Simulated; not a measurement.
# S2Ag2Fe2, a composed functional: a self-consistent calculation at fixed positions

Program: an electronic-structure code (development build), plane waves with its own PAW datasets. The cell is a known structure type with other elements put in, at an estimated volume. It was generated, and needn't be a real material.

## Input

Lengths are in Å, energies in eV and positions fractional. Keys for the starting density, mixing and convergence are left out.

```yaml
crystal:
  lattice:
    - [2.01950069, 3.31277739, 0.0]
    - [2.01950069, -3.31277739, 0.0]
    - [0.0, 0.0, -7.94867641]
  atoms:
    - { symbol: S, position: [0.8, 0.2, 0.75], spin: 0.0 }
    - { symbol: S, position: [0.2, 0.8, 0.25], spin: 0.0 }
    - { symbol: Ag, position: [0.0, 0.0, 0.0], spin: 0.0 }
    - { symbol: Ag, position: [0.0, 0.0, 0.5], spin: 0.0 }
    - { symbol: Fe, position: [0.46, 0.54, 0.75], spin: 4.0 }
    - { symbol: Fe, position: [0.54, 0.46, 0.25], spin: 4.0 }
kpoints:
  mp_grid: { grid: [5, 5, 3], shift: [0, 0, 0] }
magnetization:
  spin_polarized: true
scf:
  occupations: { method: fermi_dirac }
hamiltonian:
  pseudopotentials: { kind: paw }
  xc: { exchange: pbe, correlation: pbe, exx: { coeff: 0.255 } }
total_charge: -1
basis:
  ecutwfc: 420
```

## Result

- Free energy: -25937.6748 eV per cell, -4322.9458 eV per atom (its zero depends on the PAW datasets)
- Energy extrapolated to zero smearing: -25937.6694 eV per cell
- Valence electrons: 83
- k-points at the start of the run: 18
- Spin: collinear
- Total spin moment of the cell: about 5.0 μB

Electrons near each atom are the smooth valence density's integral over a sphere (radii in Å: S 1.32, Ag 1.40, Fe 1.40). The spheres may overlap, only waves up to 11 Å⁻¹ are summed, and the values aren't ionic charges. The spin moments are the program's own, from other spheres that don't overlap.

| Atom | Electrons | Spin moment, μB |
|---|---|---|
| S 1 | 5.77 | 0.01 |
| S 2 | 5.77 | 0.01 |
| Ag 3 | 18.26 | 0.00 |
| Ag 4 | 18.26 | 0.00 |
| Fe 5 | 15.81 | 2.64 |
| Fe 6 | 15.81 | 2.64 |

Long-wave Fourier components of the smooth valence density, as its integral over the cell times exp(-iG·r), in electrons:

| h k l | d, Å | Re | Im |
|---|---|---|---|
| 0 0 2 | 3.974 | -3.72 | 0.00 |
| 0 1 0 | 3.449 | 5.67 | 0.00 |
| 1 0 0 | 3.449 | 5.67 | 0.00 |
| 1 -1 0 | 3.313 | 43.3 | 0.00 |
| 0 1 1 | 3.164 | -0.43 | 0.00 |
| 0 1 -1 | 3.164 | 0.43 | 0.00 |
| 1 0 1 | 3.164 | 0.43 | 0.00 |
| 1 0 -1 | 3.164 | -0.43 | 0.00 |
| 1 -1 1 | 3.058 | -14.4 | 0.00 |
| 1 -1 -1 | 3.058 | 14.4 | 0.00 |
| 0 1 2 | 2.605 | 41.7 | 0.00 |
| 0 1 -2 | 2.605 | 41.7 | 0.00 |
| 1 0 2 | 2.605 | 41.7 | 0.00 |
| 1 0 -2 | 2.605 | 41.7 | 0.00 |

This state isn't known to be the ground state.
